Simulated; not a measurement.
# N4W3, r2SCAN +U: a self-consistent calculation at fixed positions

Program: an electronic-structure code (development build), plane waves with its own PAW datasets. The cell matches entry 1542200 of the Crystallography Open Database, at 1.033 times its volume per atom.

## Input

Lengths are in Å, energies in eV and positions fractional. Keys for the starting density, mixing and convergence are left out.

```yaml
crystal:
  lattice:
    - [4.16676, 0.0, 0.0]
    - [0.0, 4.16676, 0.0]
    - [0.0, 0.0, 4.16676]
  atoms:
    - { symbol: "N", position: [0.5, 0.5, 0.5] }
    - { symbol: "N", position: [0.5, 0.0, 0.0] }
    - { symbol: "N", position: [0.0, 0.5, 0.0] }
    - { symbol: "N", position: [0.0, 0.0, 0.5] }
    - { symbol: W, position: [0.5, 0.5, 0.0] }
    - { symbol: W, position: [0.0, 0.5, 0.5] }
    - { symbol: W, position: [0.5, 0.0, 0.5] }
kpoints:
  mp_grid: { grid: [4, 4, 4], shift: [0.5, 0.5, 0.5] }
magnetization:
  spin_polarized: false
scf:
  occupations: { method: fermi_dirac, width: 0.1083 }
  lower_state_search: "off"
hamiltonian:
  pseudopotentials: { kind: paw }
  xc: r2scan
  hubbard:
    projectors: all-electron-ortho-atomic
    sites: [{ species: W, l: d, u_eff: 2.56 }]
basis:
  ecutwfc: 500
```

## Result

- Free energy: -32722.8843 eV per cell, -4674.6978 eV per atom (its zero depends on the PAW datasets)
- Energy extrapolated to zero smearing: -32722.8193 eV per cell
- Valence electrons: 62
- k-points at the start of the run: 4
- Spin: not polarised

Electrons near each atom are the smooth valence density's integral over a sphere (radii in Å: N 1.02, W 1.40). The spheres may overlap, only waves up to 11 Å⁻¹ are summed, and the values aren't ionic charges.

| Atom | Electrons |
|---|---|
| N 1 | 5.43 |
| N 2 | 5.11 |
| N 3 | 5.11 |
| N 4 | 5.11 |
| W 5 | 13.08 |
| W 6 | 13.08 |
| W 7 | 13.08 |

Eigenvalues of the Hubbard occupation matrices (for one spin):

- W 5 5d: 0.35 0.38 0.50 0.51 0.51
- W 6 5d: 0.35 0.38 0.50 0.51 0.51
- W 7 5d: 0.35 0.38 0.50 0.51 0.51

Long-wave Fourier components of the smooth valence density, as its integral over the cell times exp(-iG·r), in electrons:

| h k l | d, Å | Re | Im |
|---|---|---|---|
| 0 0 1 | 4.167 | -9.52 | 0.00 |
| 0 1 0 | 4.167 | -9.52 | 0.00 |
| 1 0 0 | 4.167 | -9.52 | 0.00 |
| 0 1 1 | 2.946 | -7.11 | 0.00 |
| 0 1 -1 | 2.946 | -7.11 | 0.00 |
| 1 0 1 | 2.946 | -7.11 | 0.00 |
| 1 0 -1 | 2.946 | -7.11 | 0.00 |
| 1 1 0 | 2.946 | -7.11 | 0.00 |
| 1 -1 0 | 2.946 | -7.11 | 0.00 |
| 1 1 1 | 2.406 | 5.36 | 0.00 |
| 1 1 -1 | 2.406 | 5.36 | 0.00 |
| 1 -1 1 | 2.406 | 5.36 | 0.00 |
| 1 -1 -1 | 2.406 | 5.36 | 0.00 |
| 0 0 2 | 2.083 | 21.7 | 0.00 |

This state isn't known to be the ground state.
